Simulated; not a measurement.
# SbBa2O5Nd, a composed functional: a self-consistent calculation at fixed positions

Program: an electronic-structure code (development build), plane waves with its own PAW datasets. The cell is a crystal's, with a point defect. It was generated, and needn't be a real material.

## Input

Lengths are in Å, energies in eV and positions fractional. Keys for the starting density, mixing and convergence are left out.

```yaml
crystal:
  lattice:
    - [0.081927, 4.343221, 4.279144]
    - [4.180373, 0.202203, 4.158867]
    - [4.285112, 4.327684, 0.097464]
  atoms:
    - { symbol: Sb, position: [0.99966, 0.019561, 0.973283] }
    - { symbol: Ba, position: [0.23796, 0.227591, 0.281053] }
    - { symbol: Ba, position: [0.747, 0.746427, 0.776416] }
    - { symbol: O, position: [0.736374, 0.244261, 0.246697] }
    - { symbol: O, position: [0.257966, 0.753942, 0.754681] }
    - { symbol: O, position: [0.742505, 0.238938, 0.754115] }
    - { symbol: O, position: [0.260437, 0.233579, 0.769898] }
    - { symbol: O, position: [0.7586, 0.782899, 0.234811] }
    - { symbol: Nd, position: [0.500162, 0.509149, 0.493042] }
kpoints:
  mp_grid: { grid: [4, 4, 4], shift: [0.0, 0.5, 0.0] }
magnetization:
  spin_polarized: false
scf:
  occupations: { method: fermi_dirac, width: 0.0829 }
  lower_state_search: "off"
hamiltonian:
  pseudopotentials: { kind: paw }
  xc: { exchange: { b88: 0.82, slater: 0.18 }, correlation: pbe }
basis:
  ecutwfc: 420
```

## Result

- Free energy: -28454.8850 eV per cell, -3161.6539 eV per atom (its zero depends on the PAW datasets)
- Energy extrapolated to zero smearing: -28454.6777 eV per cell
- Valence electrons: 79
- k-points at the start of the run: 32
- Spin: not polarised

Electrons near each atom are the smooth valence density's integral over a sphere (radii in Å: Sb 1.40, Ba 1.40, O 0.95, Nd 1.40). The spheres may overlap, only waves up to 11 Å⁻¹ are summed, and the values aren't ionic charges.

| Atom | Electrons |
|---|---|
| Sb 1 | 13.70 |
| Ba 2 | 7.39 |
| Ba 3 | 7.39 |
| O 4 | 5.69 |
| O 5 | 5.73 |
| O 6 | 5.72 |
| O 7 | 5.72 |
| O 8 | 5.71 |
| Nd 9 | 12.10 |

Long-wave Fourier components of the smooth valence density, as its integral over the cell times exp(-iG·r), in electrons:

| h k l | d, Å | Re | Im |
|---|---|---|---|
| 1 1 1 | 4.993 | 1.94 | 6.09 |
| 1 0 0 | 4.867 | 0.90 | 5.41 |
| 0 0 1 | 4.842 | 2.92 | 6.82 |
| 0 1 0 | 4.684 | 4.70 | -6.13 |
| 1 0 1 | 4.227 | 24.7 | 2.85 |
| 0 1 1 | 4.189 | 14.5 | 0.97 |
| 1 1 0 | 4.166 | 14.6 | -1.22 |
| 2 1 1 | 3.047 | 18.0 | 1.57 |
| 1 1 2 | 3.044 | 17.6 | -1.37 |
| 1 0 -1 | 2.964 | 8.25 | 0.31 |
| 1 2 1 | 2.943 | 8.62 | 1.14 |
| 1 -1 0 | 2.911 | 16.7 | 1.02 |
| 0 1 -1 | 2.893 | 16.4 | -1.37 |
| 2 1 2 | 2.612 | 4.12 | -2.54 |

This state isn't known to be the ground state.
